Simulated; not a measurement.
# Zr2O8Ge2Nd2S4Rb2, PBE: a self-consistent calculation at fixed positions

Program: an electronic-structure code (development build), plane waves with its own PAW datasets. The cell is a stack of two films. It was generated, and needn't be a real material.

## Input

Lengths are in Å, energies in eV and positions fractional. Keys for the starting density, mixing and convergence are left out.

```yaml
crystal:
  lattice:
    - [9.198562, 0.009165, 0.004262]
    - [-0.631174, 4.447767, -0.003215]
    - [0.004565, -0.006462, 9.862598]
  atoms:
    - { symbol: Zr, position: [0.359364, 0.216689, 0.1256] }
    - { symbol: Zr, position: [0.964602, 0.04252, 0.061825] }
    - { symbol: O, position: [0.15432, 0.900022, 0.143849] }
    - { symbol: O, position: [0.81399, 0.27571, 0.059276] }
    - { symbol: O, position: [0.012881, 0.274095, 0.260299] }
    - { symbol: O, position: [0.581444, 0.507981, 0.213799] }
    - { symbol: O, position: [0.163823, 0.327571, 0.039806] }
    - { symbol: O, position: [0.531323, 0.986977, 0.124434] }
    - { symbol: O, position: [0.888366, 0.749621, 0.230663] }
    - { symbol: O, position: [0.31449, 0.52368, 0.286148] }
    - { symbol: Ge, position: [0.141534, 0.58861, 0.287739] }
    - { symbol: Ge, position: [0.743788, 0.419388, 0.213243] }
    - { symbol: Nd, position: [0.997335, 0.627597, 0.507693] }
    - { symbol: Nd, position: [0.214809, 0.127418, 0.808129] }
    - { symbol: S, position: [0.796625, 0.160988, 0.494463] }
    - { symbol: S, position: [0.009091, 0.652376, 0.78045] }
    - { symbol: S, position: [0.210325, 0.109918, 0.524424] }
    - { symbol: S, position: [0.423971, 0.626836, 0.819788] }
    - { symbol: Rb, position: [0.504493, 0.639135, 0.506646] }
    - { symbol: Rb, position: [0.729552, 0.126969, 0.799133] }
kpoints:
  mp_grid: { grid: [2, 4, 2], shift: [0.0, 0.0, 0.5] }
magnetization:
  spin_polarized: false
scf:
  occupations: { method: fermi_dirac }
  lower_state_search: "off"
hamiltonian:
  pseudopotentials: { kind: paw }
  xc: pbe
basis:
  ecutwfc: 420
```

## Result

- Free energy: -46309.4814 eV per cell, -2315.4741 eV per atom (its zero depends on the PAW datasets)
- Energy extrapolated to zero smearing: -46308.8968 eV per cell
- Valence electrons: 170
- k-points at the start of the run: 8
- Spin: not polarised

Electrons near each atom are the smooth valence density's integral over a sphere (radii in Å: Zr 1.40, O 0.95, Ge 1.40, Nd 1.40, S 1.32, Rb 1.40). The spheres may overlap, only waves up to 11 Å⁻¹ are summed, and the values aren't ionic charges.

| Atom | Electrons |
|---|---|
| Zr 1 | 10.10 |
| Zr 2 | 10.52 |
| O 3 | 5.70 |
| O 4 | 5.84 |
| O 5 | 5.72 |
| O 6 | 5.77 |
| O 7 | 5.68 |
| O 8 | 5.51 |
| O 9 | 5.65 |
| O 10 | 5.80 |
| Ge 11 | 14.56 |
| Ge 12 | 14.44 |
| Nd 13 | 11.63 |
| Nd 14 | 11.49 |
| S 15 | 5.27 |
| S 16 | 5.35 |
| S 17 | 5.26 |
| S 18 | 5.21 |
| Rb 19 | 7.47 |
| Rb 20 | 7.50 |

Long-wave Fourier components of the smooth valence density, as its integral over the cell times exp(-iG·r), in electrons:

| h k l | d, Å | Re | Im |
|---|---|---|---|
| 0 0 1 | 9.863 | 15.5 | -41.6 |
| 1 0 0 | 9.109 | 27.0 | -12.4 |
| 1 0 1 | 6.694 | 1.30 | -8.00 |
| 1 0 -1 | 6.689 | -6.02 | 5.64 |
| 0 0 2 | 4.931 | -22.4 | -19.4 |
| 2 0 0 | 4.554 | -5.05 | -7.18 |
| 0 1 0 | 4.448 | -14.7 | -14.3 |
| 1 0 2 | 4.338 | 11.7 | 5.08 |
| 1 0 -2 | 4.335 | -5.98 | 0.25 |
| 1 -1 0 | 4.237 | -2.32 | -4.63 |
| 2 0 1 | 4.136 | -12.9 | 2.62 |
| 2 0 -1 | 4.134 | -6.13 | 3.87 |
| 0 1 -1 | 4.057 | 18.6 | -46.4 |
| 0 1 1 | 4.053 | 16.7 | 1.33 |

This state isn't known to be the ground state.
